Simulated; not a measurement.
# Na4, r2SCAN: a self-consistent calculation at fixed positions

Program: an electronic-structure code (development build), plane waves with its own PAW datasets. The cell is strained, with displaced atoms. It was generated, and needn't be a real material.

## Input

Lengths are in Å, energies in eV and positions fractional. Keys for the starting density, mixing and convergence are left out.

```yaml
crystal:
  lattice:
    - [-2.099032, 6.291489, 2.096105]
    - [6.295384, -2.099096, 2.100189]
    - [2.095229, 2.095293, -2.094297]
  atoms:
    - { symbol: Na, position: [0.993209, 0.986111, 0.04886] }
    - { symbol: Na, position: [0.024426, 0.477158, 0.461867] }
    - { symbol: Na, position: [0.462849, 0.001134, 0.532034] }
    - { symbol: Na, position: [0.463164, 0.460101, 0.962427] }
kpoints:
  mp_grid: { grid: [3, 3, 5], shift: [0.5, 0.0, 0.5] }
magnetization:
  spin_polarized: false
scf:
  occupations: { method: fermi_dirac }
  lower_state_search: "off"
hamiltonian:
  pseudopotentials: { kind: paw }
  xc: r2scan
basis:
  ecutwfc: 500
```

## Result

- Free energy: -5954.3816 eV per cell, -1488.5954 eV per atom (its zero depends on the PAW datasets)
- Energy extrapolated to zero smearing: -5954.3547 eV per cell
- Valence electrons: 36
- k-points at the start of the run: 23
- Spin: not polarised

Electrons near each atom are the smooth valence density's integral over a sphere (radii in Å: Na 1.40). The spheres may overlap, only waves up to 11 Å⁻¹ are summed, and the values aren't ionic charges.

| Atom | Electrons |
|---|---|
| Na 1 | 8.21 |
| Na 2 | 8.21 |
| Na 3 | 8.21 |
| Na 4 | 8.22 |

Long-wave Fourier components of the smooth valence density, as its integral over the cell times exp(-iG·r), in electrons:

| h k l | d, Å | Re | Im |
|---|---|---|---|
| 0 1 0 | 5.935 | 0.31 | -2.52 |
| 1 -1 0 | 5.934 | 0.58 | -0.08 |
| 1 0 0 | 5.931 | 0.33 | -4.60 |
| 1 -2 0 | 3.427 | -0.26 | -3.71 |
| 1 1 0 | 3.425 | -0.68 | 2.62 |
| 2 -1 0 | 3.425 | 0.08 | 4.70 |
| 0 1 1 | 3.422 | 0.29 | -0.72 |
| 1 0 1 | 3.422 | 0.53 | -5.29 |
| 0 0 1 | 3.421 | -0.18 | -0.73 |
| 0 2 0 | 2.968 | 25.2 | 6.09 |
| 2 -2 0 | 2.967 | 24.5 | -1.48 |
| 2 0 0 | 2.966 | 24.6 | 4.48 |
| 1 1 1 | 2.965 | 24.5 | 4.84 |
| 1 -1 1 | 2.964 | 25.8 | -0.97 |

This state isn't known to be the ground state.
